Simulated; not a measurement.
# Sb2Be2Na2, PBE0: a self-consistent calculation at fixed positions

Program: an electronic-structure code (development build), plane waves with its own PAW datasets. The cell is strained, with displaced atoms. It was generated, and needn't be a real material.

## Input

Lengths are in Å, energies in eV and positions fractional. Keys for the starting density, mixing and convergence are left out.

```yaml
crystal:
  lattice:
    - [4.145322, -0.071031, -0.044362]
    - [-2.134176, 3.608798, 0.071183]
    - [-0.099772, 0.127256, 9.420406]
  atoms:
    - { symbol: Sb, position: [0.32626, 0.666377, 0.249984] }
    - { symbol: Sb, position: [0.655879, 0.327348, 0.750955] }
    - { symbol: Be, position: [0.31856, 0.66926, 0.750019] }
    - { symbol: Be, position: [0.682571, 0.339663, 0.245856] }
    - { symbol: Na, position: [0.008999, 0.00325, 0.999659] }
    - { symbol: Na, position: [0.00287, 0.995147, 0.499435] }
kpoints:
  mp_grid: { grid: [4, 4, 1], shift: [0, 0, 0] }
magnetization:
  spin_polarized: false
scf:
  occupations: { method: fermi_dirac }
hamiltonian:
  pseudopotentials: { kind: paw }
  xc: pbe0
basis:
  ecutwfc: 420
```

## Result

The hybrid ran on the mesh above. Its free energy and density were then corrected to a 5×5×2 mesh, by adding the change that a PBE run showed between the two meshes.

- Free energy: -16136.5481 eV per cell, -2689.4247 eV per atom (its zero depends on the PAW datasets)
- Valence electrons: 52
- k-points at the start of the run: 10
- Spin: not polarised

Electrons near each atom are the smooth valence density's integral over a sphere (radii in Å: Sb 1.40, Be 1.31, Na 1.40). The spheres may overlap, only waves up to 11 Å⁻¹ are summed, and the values aren't ionic charges.

| Atom | Electrons |
|---|---|
| Sb 1 | 13.34 |
| Sb 2 | 13.33 |
| Be 3 | 1.86 |
| Be 4 | 1.88 |
| Na 5 | 8.21 |
| Na 6 | 8.20 |

Long-wave Fourier components of the smooth valence density, as the integral over the cell of the density times exp(-iG·r), in electrons:

| h k l | d, Å | Re | Im |
|---|---|---|---|
| 0 0 1 | 9.416 | 0.13 | -0.01 |
| 0 0 2 | 4.708 | -10.9 | 0.17 |
| 1 -1 0 | 3.637 | 2.82 | -1.01 |
| 0 1 0 | 3.571 | 3.45 | -0.10 |
| 1 0 0 | 3.532 | 3.15 | -1.11 |
| 1 -1 -1 | 3.430 | -16.0 | -0.56 |
| 0 1 1 | 3.369 | 15.9 | -0.06 |
| 1 -1 1 | 3.357 | 15.7 | 0.60 |
| 1 0 -1 | 3.312 | 15.3 | 0.74 |
| 0 1 -1 | 3.310 | -15.8 | -0.77 |
| 1 0 1 | 3.302 | -15.4 | -1.15 |
| 0 0 3 | 3.139 | -0.22 | -0.03 |
| 1 -1 -2 | 2.924 | 22.5 | -0.26 |
| 0 1 2 | 2.882 | 22.0 | 0.25 |

This state isn't known to be the ground state.
